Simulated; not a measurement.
# Tb2N2, r2SCAN: a self-consistent calculation at fixed positions

Program: an electronic-structure code (development build), plane waves with its own PAW datasets. The cell is a known structure type with other elements put in, at an estimated volume. It was generated, and needn't be a real material.

## Input

Lengths are in Å, energies in eV and positions fractional. Keys for the starting density, mixing and convergence are left out.

```yaml
crystal:
  lattice:
    - [4.8443939, 2.42219695, 2.42219695]
    - [2.42219695, 4.8443939, 2.42219695]
    - [2.42219695, 2.42219695, 4.8443939]
  atoms:
    - { symbol: Tb, position: [0.0, 0.0, 0.0], spin: 6.0 }
    - { symbol: Tb, position: [0.5, 0.5, 0.5], spin: 6.0 }
    - { symbol: "N", position: [0.25, 0.25, 0.25] }
    - { symbol: "N", position: [0.75, 0.75, 0.75] }
kpoints:
  mp_grid: { grid: [6, 6, 6], shift: [0.5, 0.5, 0.5] }
magnetization:
  spin_polarized: true
scf:
  occupations: { method: fermi_dirac }
hamiltonian:
  pseudopotentials: { kind: paw }
  xc: r2scan
basis:
  ecutwfc: 500
```

## Result

- Free energy: -20691.1989 eV per cell, -5172.7997 eV per atom (its zero depends on the PAW datasets)
- Energy extrapolated to zero smearing: -20691.1698 eV per cell
- Valence electrons: 48
- k-points at the start of the run: 28
- Spin: collinear
- Total spin moment of the cell: about 12.2 μB

Electrons near each atom are the smooth valence density's integral over a sphere (radii in Å: Tb 1.40, N 1.02). The spheres may overlap, only waves up to 11 Å⁻¹ are summed, and the values aren't ionic charges. The spin moments are the program's own, from other spheres that don't overlap.

| Atom | Electrons | Spin moment, μB |
|---|---|---|
| Tb 1 | 16.90 | 6.02 |
| Tb 2 | 16.90 | 6.02 |
| N 3 | 4.91 | -0.05 |
| N 4 | 4.91 | -0.05 |

Long-wave Fourier components of the smooth valence density, as its integral over the cell times exp(-iG·r), in electrons:

| h k l | d, Å | Re | Im |
|---|---|---|---|
| 0 1 1 | 2.797 | 15.1 | 0.00 |
| 1 0 1 | 2.797 | 15.1 | 0.00 |
| 1 1 0 | 2.797 | 15.1 | 0.00 |
| 2 2 2 | 2.797 | 15.1 | 0.00 |
| 1 2 1 | 2.422 | 24.7 | 0.00 |
| 1 1 2 | 2.422 | 24.7 | 0.00 |
| 2 1 1 | 2.422 | 24.7 | 0.00 |
| 2 3 3 | 1.713 | 14.8 | 0.00 |
| 3 3 2 | 1.713 | 14.8 | 0.00 |
| 0 1 -1 | 1.713 | 14.8 | 0.00 |
| 1 -1 0 | 1.713 | 14.8 | 0.00 |
| 1 0 -1 | 1.713 | 14.8 | 0.00 |
| 3 2 3 | 1.713 | 14.8 | 0.00 |
| 2 3 1 | 1.461 | 6.86 | 0.00 |

This state isn't known to be the ground state. An open f shell has many self-consistent states, and a run often ends in a higher one.
